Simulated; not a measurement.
# B2Se4Hg, HSE06: a self-consistent calculation at fixed positions

Program: an electronic-structure code (development build), plane waves with its own PAW datasets. The cell is a known structure type with other elements put in, then strained and with its atoms displaced. It was generated, and needn't be a real material.

## Input

Lengths are in Å, energies in eV and positions fractional. Keys for the starting density, mixing and convergence are left out.

```yaml
crystal:
  lattice:
    - [-0.057064, 5.505662, 0.044616]
    - [5.564004, -0.057064, 0.035045]
    - [2.720418, 2.68222, -5.058085]
  atoms:
    - { symbol: B, position: [0.748546, 0.234372, 0.51172] }
    - { symbol: Se, position: [0.390337, 0.391596, 0.740268] }
    - { symbol: Se, position: [0.6091, 0.146138, 0.252073] }
    - { symbol: Se, position: [0.913892, 0.874433, 0.735291] }
    - { symbol: Se, position: [0.129925, 0.614221, 0.247584] }
    - { symbol: B, position: [0.495817, 0.526139, 0.990449] }
    - { symbol: Hg, position: [0.023382, 0.012552, 0.982465] }
kpoints:
  mp_grid: { grid: [2, 2, 2], shift: [0, 0, 0] }
magnetization:
  spin_polarized: false
scf:
  occupations: { method: gaussian, width: 0.2958 }
hamiltonian:
  pseudopotentials: { kind: paw }
  xc: hse06
basis:
  ecutwfc: 420
```

## Result

The hybrid ran on the mesh above. Its free energy and density were then corrected to a 4×4×4 mesh, by adding the change that a PBE run showed between the two meshes.

- Free energy: -36007.8175 eV per cell, -5143.9739 eV per atom (its zero depends on the PAW datasets)
- Valence electrons: 90
- k-points at the start of the run: 8
- Spin: not polarised

Electrons near each atom are the smooth valence density's integral over a sphere (radii in Å: B 1.15, Se 1.40, Hg 1.40). The spheres may overlap, only waves up to 11 Å⁻¹ are summed, and the values aren't ionic charges.

| Atom | Electrons |
|---|---|
| B 1 | 2.25 |
| Se 2 | 15.13 |
| Se 3 | 14.98 |
| Se 4 | 15.12 |
| Se 5 | 15.10 |
| B 6 | 2.30 |
| Hg 7 | 19.09 |

Long-wave Fourier components of the smooth valence density, as its integral over the cell times exp(-iG·r), in electrons:

| h k l | d, Å | Re | Im |
|---|---|---|---|
| 0 0 1 | 5.097 | 14.4 | 1.96 |
| 0 1 0 | 4.910 | 11.6 | -3.77 |
| 1 0 0 | 4.877 | 14.1 | -3.35 |
| 0 1 1 | 4.856 | 10.8 | 3.63 |
| 1 0 1 | 4.810 | 14.3 | -0.80 |
| 1 -1 0 | 3.954 | 14.8 | -5.15 |
| 1 1 1 | 3.873 | 14.8 | 1.72 |
| 1 -1 -1 | 3.128 | 12.5 | -45.7 |
| 1 -1 1 | 3.120 | 14.9 | 44.7 |
| 1 1 0 | 3.115 | 20.0 | 40.9 |
| 1 1 2 | 3.053 | 13.8 | -43.9 |
| 0 1 -1 | 2.917 | 12.6 | -1.93 |
| 1 0 -1 | 2.913 | 10.4 | -6.16 |
| 0 1 2 | 2.883 | 14.2 | 1.56 |

This state isn't known to be the ground state.
